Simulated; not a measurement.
# C2Cl6O6Si2, a composed functional: a self-consistent calculation at fixed positions

Program: an electronic-structure code (development build), plane waves with its own PAW datasets. The cell is a known structure type with other elements put in, then strained and with its atoms displaced. It was generated, and needn't be a real material.

## Input

Lengths are in Å, energies in eV and positions fractional. Keys for the starting density, mixing and convergence are left out.

```yaml
crystal:
  lattice:
    - [5.588363, 4.326673, 0.161447]
    - [5.868162, -4.673894, -0.1276]
    - [0.272662, -0.20042, -5.979683]
  atoms:
    - { symbol: C, position: [0.346179, 0.376692, 0.23792] }
    - { symbol: C, position: [0.639845, 0.647708, 0.769626] }
    - { symbol: Cl, position: [0.315584, 0.942895, 0.219342] }
    - { symbol: Cl, position: [0.054135, 0.705396, 0.827148] }
    - { symbol: Cl, position: [0.69759, 0.058625, 0.810453] }
    - { symbol: Cl, position: [0.93558, 0.308422, 0.204994] }
    - { symbol: O, position: [0.387788, 0.372829, 0.024027] }
    - { symbol: O, position: [0.625364, 0.629533, 0.991236] }
    - { symbol: Cl, position: [0.149208, 0.189934, 0.62592] }
    - { symbol: Cl, position: [0.825207, 0.817925, 0.351494] }
    - { symbol: Si, position: [0.193088, 0.194145, 0.297897] }
    - { symbol: Si, position: [0.836622, 0.793468, 0.697637] }
    - { symbol: O, position: [0.505621, 0.292656, 0.340823] }
    - { symbol: O, position: [0.696822, 0.483933, 0.698132] }
    - { symbol: O, position: [0.460364, 0.732382, 0.673904] }
    - { symbol: O, position: [0.290613, 0.511016, 0.311949] }
kpoints:
  mp_grid: { grid: [3, 3, 3], shift: [0.0, 0.0, 0.5] }
magnetization:
  spin_polarized: false
scf:
  occupations: { method: fermi_dirac }
  lower_state_search: "off"
hamiltonian:
  pseudopotentials: { kind: paw }
  xc: { exchange: { b88: 0.27, slater: 0.73 }, correlation: pbesol }
basis:
  ecutwfc: 420
```

## Result

- Free energy: -11282.1630 eV per cell, -705.1352 eV per atom (its zero depends on the PAW datasets)
- Energy extrapolated to zero smearing: -11281.9780 eV per cell
- Valence electrons: 94
- k-points at the start of the run: 14
- Spin: not polarised

Electrons near each atom are the smooth valence density's integral over a sphere (radii in Å: C 1.06, Cl 1.28, O 0.95, Si 1.40). The spheres may overlap, only waves up to 11 Å⁻¹ are summed, and the values aren't ionic charges.

| Atom | Electrons |
|---|---|
| C 1 | 6.92 |
| C 2 | 5.64 |
| Cl 3 | 6.25 |
| Cl 4 | 6.52 |
| Cl 5 | 6.14 |
| Cl 6 | 6.34 |
| O 7 | 5.68 |
| O 8 | 5.65 |
| Cl 9 | 6.28 |
| Cl 10 | 6.20 |
| Si 11 | 4.84 |
| Si 12 | 4.97 |
| O 13 | 5.73 |
| O 14 | 5.68 |
| O 15 | 5.58 |
| O 16 | 6.08 |

Long-wave Fourier components of the smooth valence density, as its integral over the cell times exp(-iG·r), in electrons:

| h k l | d, Å | Re | Im |
|---|---|---|---|
| 0 1 0 | 7.268 | -11.6 | 0.41 |
| 1 0 0 | 6.866 | -11.1 | -0.27 |
| 0 0 1 | 5.971 | 0.40 | -1.40 |
| 1 1 0 | 5.716 | -3.38 | 0.17 |
| 0 1 1 | 4.800 | -20.0 | 2.77 |
| 1 0 -1 | 4.564 | 12.7 | 1.77 |
| 1 -1 0 | 4.487 | 19.4 | 0.83 |
| 1 0 1 | 4.450 | -19.1 | 2.59 |
| 0 1 -1 | 4.448 | 10.6 | 0.67 |
| 1 1 1 | 4.213 | 10.6 | 3.21 |
| 1 1 -1 | 4.050 | -7.40 | -0.48 |
| 1 -1 -1 | 3.704 | -1.29 | 0.34 |
| 0 2 0 | 3.634 | -9.00 | 2.42 |
| 1 2 0 | 3.584 | -1.06 | -1.55 |

This state isn't known to be the ground state.
